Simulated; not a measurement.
# S4Cr2Cu2, r2SCAN +U: a self-consistent calculation at fixed positions

Program: an electronic-structure code (development build), plane waves with its own PAW datasets. The cell is strained, with displaced atoms. It was generated, and needn't be a real material.

## Input

Lengths are in Å, energies in eV and positions fractional. Keys for the starting density, mixing and convergence are left out.

```yaml
crystal:
  lattice:
    - [5.324928, 3.02594, -0.02629]
    - [-1.750705, 2.983901, -0.018798]
    - [1.768228, 0.965649, 6.272611]
  atoms:
    - { symbol: S, position: [0.236196, 0.504535, 0.752629] }
    - { symbol: S, position: [0.741227, 0.903674, 0.776545] }
    - { symbol: Cr, position: [0.131483, 0.061666, 0.619324] }
    - { symbol: Cr, position: [0.615469, 0.551088, 0.552918] }
    - { symbol: S, position: [0.371387, 0.426529, 0.313025] }
    - { symbol: S, position: [0.850259, 0.052165, 0.388332] }
    - { symbol: Cu, position: [0.994878, 0.029758, 0.040796] }
    - { symbol: Cu, position: [0.522973, 0.43579, 0.025828] }
kpoints:
  mp_grid: { grid: [3, 5, 3], shift: [0.5, 0.0, 0.5] }
magnetization:
  spin_polarized: true
scf:
  occupations: { method: fermi_dirac }
hamiltonian:
  pseudopotentials: { kind: paw }
  xc: r2scan
  hubbard:
    projectors: all-electron-ortho-atomic
    sites:
      - { species: Cr, l: d, u_eff: 6.9 }
      - { species: Cu, l: d, u_eff: 2.66 }
basis:
  ecutwfc: 500
```

## Result

- Free energy: -23643.5640 eV per cell, -2955.4455 eV per atom (its zero depends on the PAW datasets)
- Energy extrapolated to zero smearing: -23643.5164 eV per cell
- Valence electrons: 90
- k-points at the start of the run: 23
- Spin: collinear
- Total spin moment of the cell: about 6.0 μB

Electrons near each atom are the smooth valence density's integral over a sphere (radii in Å: S 1.32, Cr 1.40, Cu 1.40). The spheres may overlap, only waves up to 11 Å⁻¹ are summed, and the values aren't ionic charges. The spin moments are the program's own, from other spheres that don't overlap.

| Atom | Electrons | Spin moment, μB |
|---|---|---|
| S 1 | 5.90 | -0.21 |
| S 2 | 5.60 | -0.26 |
| Cr 3 | 13.90 | 3.03 |
| Cr 4 | 13.68 | 3.31 |
| S 5 | 5.87 | -0.25 |
| S 6 | 5.57 | -0.35 |
| Cu 7 | 18.39 | -0.08 |
| Cu 8 | 19.01 | -0.16 |

Long-wave Fourier components of the smooth valence density, as the integral over the cell of the density times exp(-iG·r), in electrons:

| h k l | d, Å | Re | Im |
|---|---|---|---|
| 0 0 1 | 6.281 | 8.78 | 7.23 |
| 1 0 0 | 5.839 | -1.05 | 2.61 |
| 1 0 1 | 5.114 | 4.79 | 3.39 |
| 1 0 -1 | 3.750 | -1.63 | -0.78 |
| 0 1 0 | 3.459 | 0.32 | -10.1 |
| 1 0 2 | 3.197 | -8.61 | 4.66 |
| 0 0 2 | 3.140 | 28.1 | -21.9 |
| 0 1 -1 | 3.044 | 5.45 | -8.75 |
| 2 0 1 | 3.018 | 41.5 | -1.23 |
| 0 1 1 | 3.016 | -1.28 | -5.49 |
| 1 -1 0 | 2.989 | 48.1 | -3.80 |
| 1 1 0 | 2.963 | 37.3 | -6.81 |
| 2 0 0 | 2.920 | 22.6 | -17.4 |
| 1 -1 1 | 2.889 | 11.4 | 1.49 |

This state isn't known to be the ground state.
